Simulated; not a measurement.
# Fe6Ti3Sn3, revPBE +U: a self-consistent calculation at fixed positions

Program: an electronic-structure code (development build), plane waves with its own PAW datasets. The cell is a slab in vacuum. It was generated, and needn't be a real material.

## Input

Lengths are in Å, energies in eV and positions fractional. Keys for the starting density, mixing and convergence are left out.

```yaml
crystal:
  lattice:
    - [4.478164, 0.0, 0.0]
    - [2.212058, 3.796959, 0.0]
    - [0.0, 0.0, 27.13035144]
  atoms:
    - { symbol: Fe, position: [0.396095, 0.411419, 0.34900073] }
    - { symbol: Fe, position: [0.702206, 0.738609, 0.48832418] }
    - { symbol: Fe, position: [0.048112, 0.061955, 0.615399] }
    - { symbol: Fe, position: [0.046679, 0.003214, 0.40927316] }
    - { symbol: Fe, position: [0.393707, 0.394947, 0.54618833] }
    - { symbol: Fe, position: [0.737257, 0.698494, 0.68669776] }
    - { symbol: Ti, position: [0.701141, 0.704843, 0.3812368] }
    - { symbol: Ti, position: [0.089788, 0.055016, 0.51835646] }
    - { symbol: Ti, position: [0.438889, 0.329697, 0.65386365] }
    - { symbol: Sn, position: [0.083053, 0.103053, 0.31330225] }
    - { symbol: Sn, position: [0.462457, 0.362582, 0.44771763] }
    - { symbol: Sn, position: [0.790198, 0.684363, 0.57334143] }
kpoints:
  mp_grid: { grid: [5, 5, 1], shift: [0.5, 0.0, 0.0] }
magnetization:
  spin_polarized: false
scf:
  occupations: { method: fermi_dirac }
  lower_state_search: "off"
hamiltonian:
  pseudopotentials: { kind: paw }
  xc: revpbe
  hubbard:
    projectors: all-electron-ortho-atomic
    sites:
      - { species: Fe, l: d, u_eff: 3.37 }
      - { species: Ti, l: d, u_eff: 4.34 }
efield:
  axis: 3
  dipole_correction: true
basis:
  ecutwfc: 420
```

## Result

- Free energy: -52466.2027 eV per cell, -4372.1836 eV per atom (its zero depends on the PAW datasets)
- Energy extrapolated to zero smearing: -52466.0844 eV per cell
- Valence electrons: 174
- k-points at the start of the run: 13
- Spin: not polarised

Electrons near each atom are the smooth valence density's integral over a sphere (radii in Å: Fe 1.40, Ti 1.40, Sn 1.40). The spheres may overlap, only waves up to 11 Å⁻¹ are summed, and the values aren't ionic charges.

| Atom | Electrons |
|---|---|
| Fe 1 | 15.69 |
| Fe 2 | 15.97 |
| Fe 3 | 15.59 |
| Fe 4 | 15.78 |
| Fe 5 | 15.86 |
| Fe 6 | 15.23 |
| Ti 7 | 10.78 |
| Ti 8 | 10.87 |
| Ti 9 | 10.57 |
| Sn 10 | 12.26 |
| Sn 11 | 12.51 |
| Sn 12 | 12.61 |

Eigenvalues of the Hubbard occupation matrices (for one spin):

- Fe 1 3d: 0.46 0.53 0.82 0.84 0.89
- Fe 2 3d: 0.51 0.54 0.84 0.85 0.86
- Fe 3 3d: 0.40 0.53 0.84 0.88 0.89
- Fe 4 3d: 0.47 0.49 0.86 0.87 0.87
- Fe 5 3d: 0.48 0.51 0.85 0.86 0.87
- Fe 6 3d: 0.11 0.72 0.85 0.88 0.95
- Ti 7 3d: 0.14 0.15 0.23 0.36 0.49
- Ti 8 3d: 0.14 0.15 0.33 0.38 0.40
- Ti 9 3d: 0.10 0.12 0.18 0.28 0.58

Long-wave Fourier components of the smooth valence density, as its integral over the cell times exp(-iG·r), in electrons:

| h k l | d, Å | Re | Im |
|---|---|---|---|
| 0 0 1 | 27.130 | -130 | -0.94 |
| 0 0 2 | 13.565 | 38.6 | 1.24 |
| 0 0 3 | 9.043 | 24.7 | 0.17 |
| 0 0 4 | 6.783 | -25.5 | -4.14 |
| 0 0 5 | 5.426 | -5.42 | 9.60 |
| 0 0 6 | 4.522 | 20.4 | -13.0 |
| 0 0 7 | 3.876 | -7.36 | 11.0 |
| 1 0 0 | 3.869 | -2.40 | 4.47 |
| 1 1 0 | 3.845 | 3.89 | -2.25 |
| 1 0 1 | 3.831 | -12.2 | -4.24 |
| 1 0 -1 | 3.831 | 18.3 | -1.95 |
| 1 1 1 | 3.807 | -4.64 | -16.7 |
| 1 1 -1 | 3.807 | -4.29 | 15.0 |
| 0 1 0 | 3.797 | -2.10 | -1.34 |

This state isn't known to be the ground state.
